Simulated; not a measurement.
# TmSi2V2, r2SCAN +U: a self-consistent calculation at fixed positions

Program: an electronic-structure code (development build), plane waves with its own PAW datasets. The cell is a known structure type with other elements put in, at an estimated volume. It was generated, and needn't be a real material.

## Input

Lengths are in Å, energies in eV and positions fractional. Keys for the starting density, mixing and convergence are left out.

```yaml
crystal:
  lattice:
    - [0.0, 4.17870625, 0.0]
    - [4.17870625, 0.0, 0.0]
    - [2.08935312, 2.08935312, -4.77574996]
  atoms:
    - { symbol: Tm, position: [0.0, 0.0, 0.0], spin: 2.0 }
    - { symbol: Si, position: [0.375, 0.375, 0.25], spin: 0.0 }
    - { symbol: Si, position: [0.625, 0.625, 0.75], spin: 0.0 }
    - { symbol: V, position: [0.75, 0.25, 0.5], spin: 2.0 }
    - { symbol: V, position: [0.25, 0.75, 0.5], spin: 2.0 }
kpoints:
  mp_grid: { grid: [5, 5, 4], shift: [0.5, 0.5, 0.5] }
magnetization:
  spin_polarized: true
scf:
  occupations: { method: fermi_dirac }
hamiltonian:
  pseudopotentials: { kind: paw }
  xc: r2scan
  hubbard:
    projectors: all-electron-ortho-atomic
    sites:
      - { species: Tm, l: f, u_eff: 4.82 }
      - { species: V, l: d, u_eff: 4.8 }
basis:
  ecutwfc: 500
```

## Result

- Free energy: -20029.1826 eV per cell, -4005.8365 eV per atom (its zero depends on the PAW datasets)
- Energy extrapolated to zero smearing: -20029.1588 eV per cell
- Valence electrons: 57
- k-points at the start of the run: 50 (the crystal's symmetry wasn't imposed)
- Spin: collinear
- Total spin moment of the cell: about 7.9 μB

Electrons near each atom are the smooth valence density's integral over a sphere (radii in Å: Tm 1.40, Si 1.40, V 1.40). The spheres may overlap, only waves up to 11 Å⁻¹ are summed, and the values aren't ionic charges. The spin moments are the program's own, from other spheres that don't overlap.

| Atom | Electrons | Spin moment, μB |
|---|---|---|
| Tm 1 | 20.71 | 2.01 |
| Si 2 | 3.88 | -0.10 |
| Si 3 | 3.88 | -0.10 |
| V 4 | 12.47 | 2.34 |
| V 5 | 12.51 | 2.48 |

Long-wave Fourier components of the smooth valence density, as its integral over the cell times exp(-iG·r), in electrons:

| h k l | d, Å | Re | Im |
|---|---|---|---|
| 0 0 1 | 4.776 | -2.33 | 0.00 |
| 0 1 0 | 3.828 | 14.9 | 0.04 |
| 1 0 0 | 3.828 | 14.9 | -0.04 |
| 0 1 1 | 3.828 | 14.9 | -0.04 |
| 1 0 1 | 3.828 | 14.9 | 0.05 |
| 1 1 1 | 2.955 | 0.94 | 0.00 |
| 1 -1 0 | 2.955 | 0.98 | 0.00 |
| 0 1 -1 | 2.533 | 14.8 | 0.02 |
| 1 0 -1 | 2.533 | 14.8 | -0.02 |
| 0 1 2 | 2.533 | 14.8 | 0.00 |
| 1 0 2 | 2.533 | 14.8 | 0.00 |
| 1 1 0 | 2.513 | 28.4 | 0.00 |
| 1 -1 1 | 2.513 | 28.3 | 0.00 |
| 1 -1 -1 | 2.513 | 28.3 | 0.00 |

This state isn't known to be the ground state. An open f shell has many self-consistent states, and a run often ends in a higher one.
